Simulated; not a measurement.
# Sm4N4, PBE +U: a self-consistent calculation at fixed positions

Program: an electronic-structure code (development build), plane waves with its own PAW datasets. The cell is strained, with displaced atoms. It was generated, and needn't be a real material.

## Input

Lengths are in Å, energies in eV and positions fractional. Keys for the starting density, mixing and convergence are left out.

```yaml
crystal:
  lattice:
    - [-2.503412, 2.482636, 5.121724]
    - [2.517287, -2.518121, 5.146404]
    - [2.592321, 2.58235, -0.005402]
  atoms:
    - { symbol: Sm, position: [0.998759, 0.987259, 0.949343], spin: 5.0 }
    - { symbol: Sm, position: [0.996354, 0.508108, 0.529059], spin: 5.0 }
    - { symbol: Sm, position: [0.452983, 0.031831, 0.470544], spin: 5.0 }
    - { symbol: Sm, position: [0.517394, 0.492336, 0.976234], spin: 5.0 }
    - { symbol: "N", position: [0.22267, 0.273719, 0.001211] }
    - { symbol: "N", position: [0.236974, 0.761161, 0.510997] }
    - { symbol: "N", position: [0.748244, 0.281676, 0.470585] }
    - { symbol: "N", position: [0.749563, 0.748653, 0.990759] }
kpoints:
  mp_grid: { grid: [3, 3, 5], shift: [0.0, 0.0, 0.0] }
magnetization:
  spin_polarized: true
scf:
  occupations: { method: fermi_dirac }
hamiltonian:
  pseudopotentials: { kind: paw }
  xc: pbe
  hubbard:
    projectors: all-electron-ortho-atomic
    sites: [{ species: Sm, l: f, u_eff: 4.22 }]
basis:
  ecutwfc: 420
```

## Result

- Free energy: -34519.5066 eV per cell, -4314.9383 eV per atom (its zero depends on the PAW datasets)
- Energy extrapolated to zero smearing: -34519.5000 eV per cell
- Valence electrons: 84
- k-points at the start of the run: 23
- Spin: collinear
- Total spin moment of the cell: about 20.0 μB

Electrons near each atom are the smooth valence density's integral over a sphere (radii in Å: Sm 1.40, N 1.02). The spheres may overlap, only waves up to 11 Å⁻¹ are summed, and the values aren't ionic charges. The spin moments are the program's own, from other spheres that don't overlap.

| Atom | Electrons | Spin moment, μB |
|---|---|---|
| Sm 1 | 13.71 | 4.91 |
| Sm 2 | 13.76 | 4.90 |
| Sm 3 | 13.66 | 4.97 |
| Sm 4 | 13.70 | 4.92 |
| N 5 | 4.80 | -0.15 |
| N 6 | 4.78 | -0.15 |
| N 7 | 4.76 | -0.16 |
| N 8 | 4.72 | -0.17 |

Long-wave Fourier components of the smooth valence density, as the integral over the cell of the density times exp(-iG·r), in electrons:

| h k l | d, Å | Re | Im |
|---|---|---|---|
| 0 1 0 | 5.851 | -1.65 | -1.37 |
| 1 0 0 | 5.813 | 1.80 | -1.87 |
| 1 1 0 | 5.134 | -0.10 | -1.48 |
| 0 0 1 | 3.659 | -0.21 | 4.45 |
| 1 -1 0 | 3.543 | 1.02 | -7.98 |
| 0 1 1 | 3.104 | -2.04 | -0.18 |
| 1 0 -1 | 3.104 | -0.34 | -1.23 |
| 0 1 -1 | 3.100 | 1.44 | 3.05 |
| 1 2 0 | 3.090 | -0.72 | 2.07 |
| 1 0 1 | 3.090 | -0.32 | 8.11 |
| 2 1 0 | 3.074 | -0.27 | 5.67 |
| 1 1 -1 | 2.984 | 20.0 | -2.15 |
| 1 1 1 | 2.975 | 19.0 | 4.66 |
| 0 2 0 | 2.925 | 19.5 | 0.81 |

This state isn't known to be the ground state. An open f shell has many self-consistent states, and a run often ends in a higher one.
